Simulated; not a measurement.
# SiTmRh3, PBE: a self-consistent calculation at fixed positions

Program: an electronic-structure code (development build), plane waves with its own PAW datasets. The cell is a known structure type with other elements put in, then strained and with its atoms displaced. It was generated, and needn't be a real material.

## Input

Lengths are in Å, energies in eV and positions fractional. Keys for the starting density, mixing and convergence are left out.

```yaml
crystal:
  lattice:
    - [4.297872, 0.028057, -0.057206]
    - [0.028057, 4.374727, 0.020421]
    - [-0.057206, 0.020421, 4.229356]
  atoms:
    - { symbol: Si, position: [0.505348, 0.510165, 0.495122] }
    - { symbol: Tm, position: [0.02346, 0.98123, 0.006357] }
    - { symbol: Rh, position: [0.012339, 0.490431, 0.519866] }
    - { symbol: Rh, position: [0.523104, 0.98723, 0.520259] }
    - { symbol: Rh, position: [0.482567, 0.505799, 0.963862] }
kpoints:
  mp_grid: { grid: [4, 4, 4], shift: [0.0, 0.0, 0.5] }
magnetization:
  spin_polarized: false
scf:
  occupations: { method: cold, width: 0.0113 }
  lower_state_search: "off"
hamiltonian:
  pseudopotentials: { kind: paw }
  xc: pbe
basis:
  ecutwfc: 420
```

## Result

- Free energy: -32756.7998 eV per cell, -6551.3600 eV per atom (its zero depends on the PAW datasets)
- Energy extrapolated to zero smearing: -32756.7999 eV per cell
- Valence electrons: 78
- k-points at the start of the run: 32
- Spin: not polarised

Electrons near each atom are the smooth valence density's integral over a sphere (radii in Å: Si 1.40, Tm 1.40, Rh 1.40). The spheres may overlap, only waves up to 11 Å⁻¹ are summed, and the values aren't ionic charges.

| Atom | Electrons |
|---|---|
| Si 1 | 5.95 |
| Tm 2 | 20.92 |
| Rh 3 | 16.62 |
| Rh 4 | 16.58 |
| Rh 5 | 16.74 |

Long-wave Fourier components of the smooth valence density, as its integral over the cell times exp(-iG·r), in electrons:

| h k l | d, Å | Re | Im |
|---|---|---|---|
| 0 1 0 | 4.374 | 2.82 | 3.14 |
| 1 0 0 | 4.296 | 2.98 | -3.24 |
| 0 0 1 | 4.228 | 2.89 | 5.60 |
| 1 1 0 | 3.086 | 6.17 | 1.10 |
| 0 1 1 | 3.055 | 6.30 | -1.12 |
| 1 0 -1 | 3.055 | 6.16 | -1.16 |
| 1 -1 0 | 3.045 | 5.84 | 1.41 |
| 0 1 -1 | 3.025 | 6.35 | 4.97 |
| 1 0 1 | 2.974 | 6.23 | -7.20 |
| 1 1 -1 | 2.507 | 40.2 | 0.32 |
| 1 -1 -1 | 2.502 | 39.9 | -4.94 |
| 1 1 1 | 2.478 | 39.3 | -1.18 |
| 1 -1 1 | 2.441 | 37.3 | -6.23 |
| 0 2 0 | 2.187 | 35.1 | 4.48 |

This state isn't known to be the ground state.
